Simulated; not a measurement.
# Al4Cu2Mg2, PBE with spin-orbit coupling: a self-consistent calculation at fixed positions

Program: an electronic-structure code (development build), plane waves with its own PAW datasets. The cell is strained, with displaced atoms. It was generated, and needn't be a real material.

## Input

Lengths are in Å, energies in eV and positions fractional. Keys for the starting density, mixing and convergence are left out.

```yaml
crystal:
  lattice:
    - [4.028275, -0.009623, -0.009767]
    - [2.025249, -4.623973, -0.060358]
    - [0.017344, -0.08531, -6.903038]
  atoms:
    - { symbol: Al, position: [0.356735, 0.280304, 0.95565] }
    - { symbol: Al, position: [0.649433, 0.715228, 0.438032] }
    - { symbol: Al, position: [0.645921, 0.705503, 0.049948] }
    - { symbol: Al, position: [0.350009, 0.288025, 0.55441] }
    - { symbol: Cu, position: [0.761412, 0.442048, 0.7497], spin: 1, spin_axis: [0.16824, -0.43923, 0.88248] }
    - { symbol: Cu, position: [0.196781, 0.573982, 0.248041], spin: 1, spin_axis: [0.16824, -0.43923, 0.88248] }
    - { symbol: Mg, position: [0.068227, 0.863202, 0.756007] }
    - { symbol: Mg, position: [0.94726, 0.120035, 0.257237] }
kpoints:
  mp_grid: { grid: [5, 4, 3], shift: [0.5, 0.0, 0.5] }
magnetization:
  noncollinear: true
  spin_orbit: true
scf:
  occupations: { method: gaussian, width: 0.0359 }
hamiltonian:
  pseudopotentials: { kind: paw_fr }
  xc: pbe
basis:
  ecutwfc: 420
```

## Result

- Free energy: -19250.1104 eV per cell, -2406.2638 eV per atom (its zero depends on the PAW datasets)
- Energy extrapolated to zero smearing: -19250.1099 eV per cell
- Valence electrons: 70
- k-points at the start of the run: 60
- Spin: spinor wavefunctions, with every site's spin moment under 0.01 μB

Electrons near each atom are the smooth valence density's integral over a sphere (radii in Å: Al 1.40, Cu 1.40, Mg 1.40). The spheres may overlap, only waves up to 11 Å⁻¹ are summed, and the values aren't ionic charges.

| Atom | Electrons |
|---|---|
| Al 1 | 2.22 |
| Al 2 | 2.25 |
| Al 3 | 2.29 |
| Al 4 | 2.21 |
| Cu 5 | 18.86 |
| Cu 6 | 18.92 |
| Mg 7 | 8.97 |
| Mg 8 | 9.01 |

Long-wave Fourier components of the smooth valence density, as the integral over the cell of the density times exp(-iG·r), in electrons:

| h k l | d, Å | Re | Im |
|---|---|---|---|
| 0 0 1 | 6.902 | 0.22 | -0.17 |
| 0 1 0 | 4.618 | -20.6 | 2.15 |
| 0 1 1 | 3.882 | 2.81 | -0.66 |
| 0 1 -1 | 3.796 | -3.21 | 1.76 |
| 1 1 0 | 3.699 | 18.1 | 0.55 |
| 1 0 0 | 3.686 | 18.2 | 0.15 |
| 0 0 2 | 3.451 | -43.2 | 0.83 |
| 1 1 1 | 3.280 | 22.7 | 2.84 |
| 1 0 -1 | 3.259 | 23.1 | 3.71 |
| 1 0 1 | 3.244 | -23.2 | -4.54 |
| 1 1 -1 | 3.241 | -22.7 | -1.99 |
| 0 1 2 | 2.797 | 16.1 | -0.68 |
| 0 1 -2 | 2.732 | 15.7 | -2.98 |
| 1 1 2 | 2.541 | -17.4 | 0.43 |

This state isn't known to be the ground state.
